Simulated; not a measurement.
# S4Na4K4, PBE: a self-consistent calculation at fixed positions

Program: an electronic-structure code (development build), plane waves with its own PAW datasets. The cell is a known structure type with other elements put in, at an estimated volume. It was generated, and needn't be a real material.

## Input

Lengths are in Å, energies in eV and positions fractional. Keys for the starting density, mixing and convergence are left out.

```yaml
crystal:
  lattice:
    - [7.981629, 0.0, 0.0]
    - [0.0, 4.768387, 0.0]
    - [0.0, 0.0, 8.563695]
  atoms:
    - { symbol: S, position: [0.2214, 0.25, 0.3956] }
    - { symbol: S, position: [0.2786, 0.75, 0.8956] }
    - { symbol: S, position: [0.7214, 0.25, 0.1044] }
    - { symbol: S, position: [0.7786, 0.75, 0.6044] }
    - { symbol: Na, position: [0.353, 0.25, 0.0757] }
    - { symbol: Na, position: [0.147, 0.75, 0.5757] }
    - { symbol: Na, position: [0.853, 0.25, 0.4243] }
    - { symbol: Na, position: [0.647, 0.75, 0.9243] }
    - { symbol: K, position: [0.4867, 0.25, 0.6847] }
    - { symbol: K, position: [0.0133, 0.75, 0.1847] }
    - { symbol: K, position: [0.9867, 0.25, 0.8153] }
    - { symbol: K, position: [0.5133, 0.75, 0.3153] }
kpoints:
  mp_grid: { grid: [3, 4, 2], shift: [0.5, 0.5, 0.5] }
magnetization:
  spin_polarized: false
scf:
  occupations: { method: gaussian, width: 0.0176 }
  lower_state_search: "off"
hamiltonian:
  pseudopotentials: { kind: paw }
  xc: pbe
basis:
  ecutwfc: 420
```

## Result

- Free energy: -15718.0621 eV per cell, -1309.8385 eV per atom (its zero depends on the PAW datasets)
- Energy extrapolated to zero smearing: -15718.0621 eV per cell
- Valence electrons: 96
- k-points at the start of the run: 4
- Spin: not polarised

Electrons near each atom are the smooth valence density's integral over a sphere (radii in Å: S 1.32, Na 1.40, K 1.40). The spheres may overlap, only waves up to 11 Å⁻¹ are summed, and the values aren't ionic charges.

| Atom | Electrons |
|---|---|
| S 1 | 5.24 |
| S 2 | 5.24 |
| S 3 | 5.24 |
| S 4 | 5.24 |
| Na 5 | 8.27 |
| Na 6 | 8.27 |
| Na 7 | 8.27 |
| Na 8 | 8.27 |
| K 9 | 7.83 |
| K 10 | 7.83 |
| K 11 | 7.83 |
| K 12 | 7.83 |

Long-wave Fourier components of the smooth valence density, as its integral over the cell times exp(-iG·r), in electrons:

| h k l | d, Å | Re | Im |
|---|---|---|---|
| 1 0 1 | 5.839 | -8.43 | 0.00 |
| 1 0 -1 | 5.839 | -8.43 | 0.00 |
| 0 0 2 | 4.282 | 4.11 | 0.00 |
| 0 1 1 | 4.166 | -0.46 | 0.00 |
| 0 1 -1 | 4.166 | 0.46 | 0.00 |
| 2 0 0 | 3.991 | 1.48 | 0.00 |
| 1 0 2 | 3.773 | -5.78 | 0.00 |
| 1 0 -2 | 3.773 | 5.78 | 0.00 |
| 1 1 1 | 3.693 | -8.04 | 0.00 |
| 1 1 -1 | 3.693 | -8.04 | 0.00 |
| 1 -1 1 | 3.693 | 8.04 | 0.00 |
| 1 -1 -1 | 3.693 | 8.04 | 0.00 |
| 2 0 1 | 3.617 | 5.88 | 0.00 |
| 2 0 -1 | 3.617 | -5.88 | 0.00 |

This state isn't known to be the ground state.
